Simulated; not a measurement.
# Ta2S6, BLYP: a self-consistent calculation at fixed positions

Program: an electronic-structure code (development build), plane waves with its own PAW datasets. The cell is a known structure type with other elements put in, at an estimated volume, with no exact symmetry. It was generated, and needn't be a real material.

## Input

Lengths are in Å, energies in eV and positions fractional. Keys for the starting density, mixing and convergence are left out.

```yaml
crystal:
  lattice:
    - [1.63360595, 2.80308285, 0.09137181]
    - [-1.69221527, 2.83692137, 0.04375705]
    - [0.25112334, 0.41146743, 16.99855413]
  atoms:
    - { symbol: Ta, position: [0.381071, 0.314688, 0.248187] }
    - { symbol: Ta, position: [0.667494, 0.644527, 0.757068] }
    - { symbol: S, position: [0.945969, 0.019317, 0.161004] }
    - { symbol: S, position: [0.972739, 0.983525, 0.656658] }
    - { symbol: S, position: [0.085601, 0.968609, 0.355326] }
    - { symbol: S, position: [0.990265, 0.968867, 0.836343] }
    - { symbol: S, position: [0.99062, 0.073862, 0.003577] }
    - { symbol: S, position: [0.003686, 0.008562, 0.505378] }
kpoints:
  mp_grid: { grid: [6, 6, 1], shift: [0.5, 0.5, 0.5] }
magnetization:
  spin_polarized: false
scf:
  occupations: { method: fermi_dirac }
  lower_state_search: "off"
hamiltonian:
  pseudopotentials: { kind: paw }
  xc: blyp
basis:
  ecutwfc: 420
```

## Result

- Free energy: -25352.8305 eV per cell, -3169.1038 eV per atom (its zero depends on the PAW datasets)
- Energy extrapolated to zero smearing: -25352.7209 eV per cell
- Valence electrons: 62
- k-points at the start of the run: 18
- Spin: not polarised

Electrons near each atom are the smooth valence density's integral over a sphere (radii in Å: Ta 1.40, S 1.32). The spheres may overlap, only waves up to 11 Å⁻¹ are summed, and the values aren't ionic charges.

| Atom | Electrons |
|---|---|
| Ta 1 | 11.45 |
| Ta 2 | 11.58 |
| S 3 | 5.69 |
| S 4 | 5.42 |
| S 5 | 5.33 |
| S 6 | 5.74 |
| S 7 | 4.82 |
| S 8 | 4.86 |

Long-wave Fourier components of the smooth valence density, as its integral over the cell times exp(-iG·r), in electrons:

| h k l | d, Å | Re | Im |
|---|---|---|---|
| 0 0 1 | 16.978 | 0.00 | 0.37 |
| 0 0 2 | 8.489 | -20.9 | 0.36 |
| 0 0 3 | 5.659 | -2.13 | -1.02 |
| 0 0 4 | 4.245 | 14.8 | -1.28 |
| 0 0 5 | 3.396 | 4.35 | 0.18 |
| 0 1 0 | 2.890 | 7.63 | -1.03 |
| 0 1 -1 | 2.850 | 10.4 | 0.14 |
| 0 1 1 | 2.849 | -11.7 | -2.25 |
| 1 0 0 | 2.836 | 5.79 | 1.42 |
| 0 0 6 | 2.830 | 1.39 | -0.30 |
| 1 0 1 | 2.821 | -10.4 | 3.34 |
| 1 1 0 | 2.817 | 8.82 | 0.04 |
| 1 1 1 | 2.801 | 9.63 | -0.28 |
| 1 0 -1 | 2.775 | 9.65 | -0.59 |

This state isn't known to be the ground state.
